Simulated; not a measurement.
# NbNi3, PBE: a self-consistent calculation at fixed positions

Program: an electronic-structure code (development build), plane waves with its own PAW datasets. The cell is a known structure type with other elements put in, at an estimated volume. It was generated, and needn't be a real material.

## Input

Lengths are in Å, energies in eV and positions fractional. Keys for the starting density, mixing and convergence are left out.

```yaml
crystal:
  lattice:
    - [3.656697, 0.0, 0.0]
    - [0.0, 3.656697, 0.0]
    - [0.0, 0.0, 3.656697]
  atoms:
    - { symbol: Nb, position: [0.0, 0.0, 0.0] }
    - { symbol: Ni, position: [0.0, 0.5, 0.5] }
    - { symbol: Ni, position: [0.5, 0.0, 0.5] }
    - { symbol: Ni, position: [0.5, 0.5, 0.0] }
kpoints:
  mp_grid: { grid: [5, 5, 5], shift: [0.5, 0.5, 0.5] }
magnetization:
  spin_polarized: false
scf:
  occupations: { method: fermi_dirac, width: 0.019 }
  lower_state_search: "off"
hamiltonian:
  pseudopotentials: { kind: paw }
  xc: pbe
basis:
  ecutwfc: 420
```

## Result

- Free energy: -22072.0588 eV per cell, -5518.0147 eV per atom (its zero depends on the PAW datasets)
- Energy extrapolated to zero smearing: -22072.0526 eV per cell
- Valence electrons: 67
- k-points at the start of the run: 10
- Spin: not polarised

Electrons near each atom are the smooth valence density's integral over a sphere (radii in Å: Nb 1.40, Ni 1.38). The spheres may overlap, only waves up to 11 Å⁻¹ are summed, and the values aren't ionic charges.

| Atom | Electrons |
|---|---|
| Nb 1 | 11.73 |
| Ni 2 | 18.00 |
| Ni 3 | 18.00 |
| Ni 4 | 18.00 |

Long-wave Fourier components of the smooth valence density, as the integral over the cell of the density times exp(-iG·r), in electrons:

| h k l | d, Å | Re | Im |
|---|---|---|---|
| 0 0 1 | 3.657 | -6.59 | 0.00 |
| 0 1 0 | 3.657 | -6.59 | 0.00 |
| 1 0 0 | 3.657 | -6.59 | 0.00 |
| 0 1 1 | 2.586 | -6.94 | 0.00 |
| 0 1 -1 | 2.586 | -6.94 | 0.00 |
| 1 0 1 | 2.586 | -6.94 | 0.00 |
| 1 0 -1 | 2.586 | -6.94 | 0.00 |
| 1 1 0 | 2.586 | -6.94 | 0.00 |
| 1 -1 0 | 2.586 | -6.94 | 0.00 |
| 1 1 1 | 2.111 | 36.7 | 0.00 |
| 1 1 -1 | 2.111 | 36.7 | 0.00 |
| 1 -1 1 | 2.111 | 36.7 | 0.00 |
| 1 -1 -1 | 2.111 | 36.7 | 0.00 |
| 0 0 2 | 1.828 | 32.0 | 0.00 |

This state isn't known to be the ground state. Spin polarisation was switched off, and a magnetic state may lie much lower.
